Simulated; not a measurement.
# Li4Zn2Sn2Se8, r2SCAN: a self-consistent calculation at fixed positions

Program: an electronic-structure code (development build), plane waves with its own PAW datasets. The cell is strained, with displaced atoms. It was generated, and needn't be a real material.

## Input

Lengths are in Å, energies in eV and positions fractional. Keys for the starting density, mixing and convergence are left out.

```yaml
crystal:
  lattice:
    - [6.753073, 0.112519, -0.041135]
    - [0.118334, 6.772946, -0.120765]
    - [-0.058553, -0.1431, 8.381983]
  atoms:
    - { symbol: Li, position: [0.36163, 0.17411, 0.375521] }
    - { symbol: Li, position: [0.860764, 0.860814, 0.86011] }
    - { symbol: Li, position: [0.381568, 0.641751, 0.0893] }
    - { symbol: Li, position: [0.846991, 0.344789, 0.599209] }
    - { symbol: Zn, position: [0.374747, 0.690354, 0.602433] }
    - { symbol: Zn, position: [0.875526, 0.346299, 0.109547] }
    - { symbol: Sn, position: [0.878684, 0.845698, 0.382333] }
    - { symbol: Sn, position: [0.380215, 0.178994, 0.845227] }
    - { symbol: Se, position: [0.515563, 0.802752, 0.372283] }
    - { symbol: Se, position: [0.030591, 0.154832, 0.873335] }
    - { symbol: Se, position: [0.526691, 0.35263, 0.637728] }
    - { symbol: Se, position: [0.009528, 0.647579, 0.091082] }
    - { symbol: Se, position: [0.486195, 0.81474, 0.884326] }
    - { symbol: Se, position: [0.024287, 0.150372, 0.371724] }
    - { symbol: Se, position: [0.013442, 0.667074, 0.603177] }
    - { symbol: Se, position: [0.517558, 0.349456, 0.106337] }
kpoints:
  mp_grid: { grid: [3, 3, 2], shift: [0.5, 0.0, 0.5] }
magnetization:
  spin_polarized: false
scf:
  occupations: { method: gaussian, width: 0.0461 }
  lower_state_search: "off"
hamiltonian:
  pseudopotentials: { kind: paw }
  xc: r2scan
basis:
  ecutwfc: 500
```

## Result

- Free energy: -63386.6770 eV per cell, -3961.6673 eV per atom (its zero depends on the PAW datasets)
- Energy extrapolated to zero smearing: -63386.6770 eV per cell
- Valence electrons: 192
- k-points at the start of the run: 9
- Spin: not polarised

Electrons near each atom are the smooth valence density's integral over a sphere (radii in Å: Li 1.40, Zn 1.40, Sn 1.40, Se 1.40). The spheres may overlap, only waves up to 11 Å⁻¹ are summed, and the values aren't ionic charges.

| Atom | Electrons |
|---|---|
| Li 1 | 2.73 |
| Li 2 | 2.82 |
| Li 3 | 3.27 |
| Li 4 | 2.98 |
| Zn 5 | 11.31 |
| Zn 6 | 11.30 |
| Sn 7 | 12.40 |
| Sn 8 | 12.40 |
| Se 9 | 15.17 |
| Se 10 | 15.21 |
| Se 11 | 15.27 |
| Se 12 | 15.09 |
| Se 13 | 15.13 |
| Se 14 | 15.24 |
| Se 15 | 15.19 |
| Se 16 | 15.16 |

Long-wave Fourier components of the smooth valence density, as the integral over the cell of the density times exp(-iG·r), in electrons:

| h k l | d, Å | Re | Im |
|---|---|---|---|
| 0 0 1 | 8.378 | 1.13 | 4.00 |
| 0 1 0 | 6.767 | -4.45 | 4.04 |
| 1 0 0 | 6.750 | -0.53 | -2.52 |
| 0 1 -1 | 5.356 | -9.11 | -23.6 |
| 1 0 -1 | 5.288 | -19.2 | 16.5 |
| 1 0 1 | 5.225 | 15.8 | -19.1 |
| 0 1 1 | 5.177 | -1.33 | -21.8 |
| 1 1 0 | 4.862 | 7.15 | -5.98 |
| 1 -1 0 | 4.700 | 6.47 | -2.22 |
| 1 1 -1 | 4.268 | -5.81 | -8.15 |
| 0 0 2 | 4.189 | 13.2 | 2.82 |
| 1 1 1 | 4.145 | -10.6 | -6.05 |
| 1 -1 1 | 4.127 | -3.21 | -9.60 |
| 1 -1 -1 | 4.072 | -16.1 | -6.15 |

This state isn't known to be the ground state.
